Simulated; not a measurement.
# Ba2Ti2O6, PBE +U: a self-consistent calculation at fixed positions

Program: an electronic-structure code (development build), plane waves with its own PAW datasets. The cell matches entry 1559964 of the Crystallography Open Database, at 0.990 times its volume per atom.

## Input

Lengths are in Å, energies in eV and positions fractional. Keys for the starting density, mixing and convergence are left out.

```yaml
crystal:
  lattice:
    - [3.97773308, 3.97773308, 0.0]
    - [0.0, 3.97773308, 4.0101791]
    - [3.97773308, 0.0, 4.0101791]
  atoms:
    - { symbol: Ba, position: [0.0, 0.0, 0.0] }
    - { symbol: Ba, position: [0.5, 0.5, 0.5] }
    - { symbol: Ti, position: [0.239, 0.261, 0.261] }
    - { symbol: Ti, position: [0.739, 0.761, 0.761] }
    - { symbol: O, position: [0.0105, 0.4895, 0.4895] }
    - { symbol: O, position: [0.5105, 0.9895, 0.9895] }
    - { symbol: O, position: [0.006, 0.994, 0.494] }
    - { symbol: O, position: [0.506, 0.494, 0.994] }
    - { symbol: O, position: [0.006, 0.494, 0.994] }
    - { symbol: O, position: [0.506, 0.994, 0.494] }
kpoints:
  mp_grid: { grid: [4, 4, 4], shift: [0.0, 0.0, 0.0] }
magnetization:
  spin_polarized: true
scf:
  occupations: { method: gaussian, width: 0.0229 }
hamiltonian:
  pseudopotentials: { kind: paw }
  xc: pbe
  hubbard:
    projectors: all-electron-ortho-atomic
    sites: [{ species: Ti, l: d, u_eff: 5.32 }]
basis:
  ecutwfc: 420
```

## Result

- Free energy: -20309.8924 eV per cell, -2030.9892 eV per atom (its zero depends on the PAW datasets)
- Energy extrapolated to zero smearing: -20309.8924 eV per cell
- Valence electrons: 80
- k-points at the start of the run: 13
- Spin: collinear, with every site's spin moment under 0.01 μB

Electrons near each atom are the smooth valence density's integral over a sphere (radii in Å: Ba 1.40, Ti 1.40, O 0.95). The spheres may overlap, only waves up to 11 Å⁻¹ are summed, and the values aren't ionic charges.

| Atom | Electrons |
|---|---|
| Ba 1 | 7.46 |
| Ba 2 | 7.46 |
| Ti 3 | 11.76 |
| Ti 4 | 11.76 |
| O 5 | 5.76 |
| O 6 | 5.76 |
| O 7 | 5.74 |
| O 8 | 5.74 |
| O 9 | 5.74 |
| O 10 | 5.74 |

Long-wave Fourier components of the smooth valence density, as its integral over the cell times exp(-iG·r), in electrons:

| h k l | d, Å | Re | Im |
|---|---|---|---|
| 0 1 1 | 4.010 | -16.8 | 2.21 |
| 1 0 1 | 3.978 | -16.9 | 0.00 |
| 1 1 0 | 3.978 | -16.9 | 0.00 |
| 1 2 1 | 2.824 | 10.8 | -3.07 |
| 1 0 -1 | 2.824 | 10.8 | 3.07 |
| 1 1 2 | 2.824 | 10.8 | -3.07 |
| 1 -1 0 | 2.824 | 10.8 | 3.07 |
| 0 1 -1 | 2.813 | 10.8 | 0.00 |
| 2 1 1 | 2.813 | 10.8 | 0.00 |
| 0 0 2 | 2.303 | 14.2 | 3.66 |
| 0 2 0 | 2.303 | 14.2 | 3.66 |
| 2 0 0 | 2.303 | 14.2 | -3.66 |
| 2 2 2 | 2.303 | 14.2 | 3.66 |
| 0 2 2 | 2.005 | 29.0 | 0.92 |

This state isn't known to be the ground state.
